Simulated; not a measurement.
# SbFe2Na3N6, a composed functional: a self-consistent calculation at fixed positions

Program: an electronic-structure code (development build), plane waves with its own PAW datasets. The cell is a known structure type with other elements put in, at an estimated volume. It was generated, and needn't be a real material.

## Input

Lengths are in Å, energies in eV and positions fractional. Keys for the starting density, mixing and convergence are left out.

```yaml
crystal:
  lattice:
    - [2.74951714, 4.75816329, 0.0]
    - [2.74951714, -4.75816329, 0.0]
    - [1.83861011, 0.0, -5.54644282]
  atoms:
    - { symbol: Sb, position: [0.0, 0.0, 0.0] }
    - { symbol: Fe, position: [0.6675, 0.3325, 0.0] }
    - { symbol: Fe, position: [0.3325, 0.6675, 0.0] }
    - { symbol: Na, position: [0.5, 0.5, 0.5] }
    - { symbol: Na, position: [0.8315, 0.1685, 0.5] }
    - { symbol: Na, position: [0.1685, 0.8315, 0.5] }
    - { symbol: "N", position: [0.6185, 0.9303, 0.2103] }
    - { symbol: "N", position: [0.0697, 0.3815, 0.7897] }
    - { symbol: "N", position: [0.3815, 0.0697, 0.7897] }
    - { symbol: "N", position: [0.9303, 0.6185, 0.2103] }
    - { symbol: "N", position: [0.7499, 0.7499, 0.8031] }
    - { symbol: "N", position: [0.2501, 0.2501, 0.1969] }
kpoints:
  mp_grid: { grid: [4, 4, 3], shift: [0.0, 0.0, 0.5] }
magnetization:
  spin_polarized: false
scf:
  occupations: { method: fermi_dirac, width: 0.0932 }
  lower_state_search: "off"
hamiltonian:
  pseudopotentials: { kind: paw }
  xc:
    exchange: { pbe: { weight: 1.0, kappa: 0.658, mu: 0.2118 } }
    correlation: pbe
basis:
  ecutwfc: 420
```

## Result

- Free energy: -22169.9997 eV per cell, -1847.5000 eV per atom (its zero depends on the PAW datasets)
- Energy extrapolated to zero smearing: -22169.7999 eV per cell
- Valence electrons: 104
- k-points at the start of the run: 17
- Spin: not polarised

Electrons near each atom are the smooth valence density's integral over a sphere (radii in Å: Sb 1.40, Fe 1.40, Na 1.40, N 1.02). The spheres may overlap, only waves up to 11 Å⁻¹ are summed, and the values aren't ionic charges.

| Atom | Electrons |
|---|---|
| Sb 1 | 13.89 |
| Fe 2 | 15.50 |
| Fe 3 | 15.50 |
| Na 4 | 8.51 |
| Na 5 | 8.49 |
| Na 6 | 8.49 |
| N 7 | 4.68 |
| N 8 | 4.68 |
| N 9 | 4.68 |
| N 10 | 4.68 |
| N 11 | 4.70 |
| N 12 | 4.70 |

Long-wave Fourier components of the smooth valence density, as its integral over the cell times exp(-iG·r), in electrons:

| h k l | d, Å | Re | Im |
|---|---|---|---|
| 0 0 1 | 5.546 | 24.1 | 0.00 |
| 1 -1 0 | 4.758 | -0.53 | 0.00 |
| 0 1 0 | 4.577 | -0.70 | 0.00 |
| 1 0 0 | 4.577 | -0.70 | 0.00 |
| 0 1 1 | 4.134 | -0.59 | 0.00 |
| 1 0 1 | 4.134 | -0.59 | 0.00 |
| 1 -1 -1 | 3.611 | -1.22 | 0.00 |
| 1 -1 1 | 3.611 | -1.22 | 0.00 |
| 0 1 -1 | 3.131 | -2.81 | 0.00 |
| 1 0 -1 | 3.131 | -2.81 | 0.00 |
| 0 0 2 | 2.773 | 32.9 | 0.00 |
| 0 1 2 | 2.729 | -4.08 | 0.00 |
| 1 0 2 | 2.729 | -4.08 | 0.00 |
| 1 1 1 | 2.713 | 8.93 | 0.00 |

This state isn't known to be the ground state.
